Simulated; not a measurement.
# O8Dy2Cr2, PBE: a self-consistent calculation at fixed positions

Program: an electronic-structure code (development build), plane waves with its own PAW datasets. The cell is disordered. It was generated, and needn't be a real material.

## Input

Lengths are in Å, energies in eV and positions fractional. Keys for the starting density, mixing and convergence are left out.

```yaml
crystal:
  lattice:
    - [5.537111, -0.634507, 1.501501]
    - [0.580931, 5.287017, -0.577228]
    - [0.247922, 0.296551, 5.857683]
  atoms:
    - { symbol: O, position: [0.625497, 0.541014, 0.907815] }
    - { symbol: O, position: [0.125315, 0.385217, 0.387744] }
    - { symbol: O, position: [0.710066, 0.310383, 0.620378] }
    - { symbol: O, position: [0.35505, 0.53585, 0.826324] }
    - { symbol: Dy, position: [0.816754, 0.140631, 0.019004] }
    - { symbol: Dy, position: [0.534351, 0.647359, 0.367054] }
    - { symbol: O, position: [0.659465, 0.822099, 0.738935] }
    - { symbol: O, position: [0.924992, 0.992606, 0.400761] }
    - { symbol: O, position: [0.334774, 0.25342, 0.994908] }
    - { symbol: O, position: [0.242024, 0.926142, 0.956314] }
    - { symbol: Cr, position: [0.018549, 0.641275, 0.73225] }
    - { symbol: Cr, position: [0.307327, 0.152867, 0.610936] }
kpoints:
  mp_grid: { grid: [3, 4, 3], shift: [0.5, 0.0, 0.5] }
magnetization:
  spin_polarized: false
scf:
  occupations: { method: fermi_dirac }
  lower_state_search: "off"
hamiltonian:
  pseudopotentials: { kind: paw }
  xc: pbe
basis:
  ecutwfc: 420
```

## Result

- Free energy: -32476.3335 eV per cell, -2706.3611 eV per atom (its zero depends on the PAW datasets)
- Energy extrapolated to zero smearing: -32475.3991 eV per cell
- Valence electrons: 116
- k-points at the start of the run: 19
- Spin: not polarised

Electrons near each atom are the smooth valence density's integral over a sphere (radii in Å: O 0.95, Dy 1.40, Cr 1.40). The spheres may overlap, only waves up to 11 Å⁻¹ are summed, and the values aren't ionic charges.

| Atom | Electrons |
|---|---|
| O 1 | 5.42 |
| O 2 | 5.35 |
| O 3 | 5.31 |
| O 4 | 5.39 |
| Dy 5 | 17.74 |
| Dy 6 | 17.76 |
| O 7 | 5.37 |
| O 8 | 5.27 |
| O 9 | 5.32 |
| O 10 | 5.33 |
| Cr 11 | 12.87 |
| Cr 12 | 12.81 |

Long-wave Fourier components of the smooth valence density, as the integral over the cell of the density times exp(-iG·r), in electrons:

| h k l | d, Å | Re | Im |
|---|---|---|---|
| 0 0 1 | 5.604 | -0.52 | 17.3 |
| 1 0 0 | 5.515 | -6.93 | 4.09 |
| 0 1 0 | 5.342 | -4.12 | -4.03 |
| 1 0 1 | 4.676 | 12.8 | 14.5 |
| 0 1 -1 | 3.958 | 9.97 | -6.80 |
| 1 -1 0 | 3.871 | 14.4 | 9.97 |
| 1 1 0 | 3.804 | 8.11 | -4.22 |
| 0 1 1 | 3.781 | 8.45 | -11.6 |
| 1 -1 1 | 3.615 | 10.6 | -6.39 |
| 1 0 -1 | 3.457 | -0.52 | 3.00 |
| 1 1 1 | 3.429 | 4.00 | -5.50 |
| 1 1 -1 | 2.925 | 26.2 | 19.0 |
| 1 -1 -1 | 2.880 | -28.7 | 11.6 |
| 1 0 2 | 2.860 | -1.62 | -5.77 |

This state isn't known to be the ground state. Spin polarisation was switched off, and a magnetic state may lie much lower.
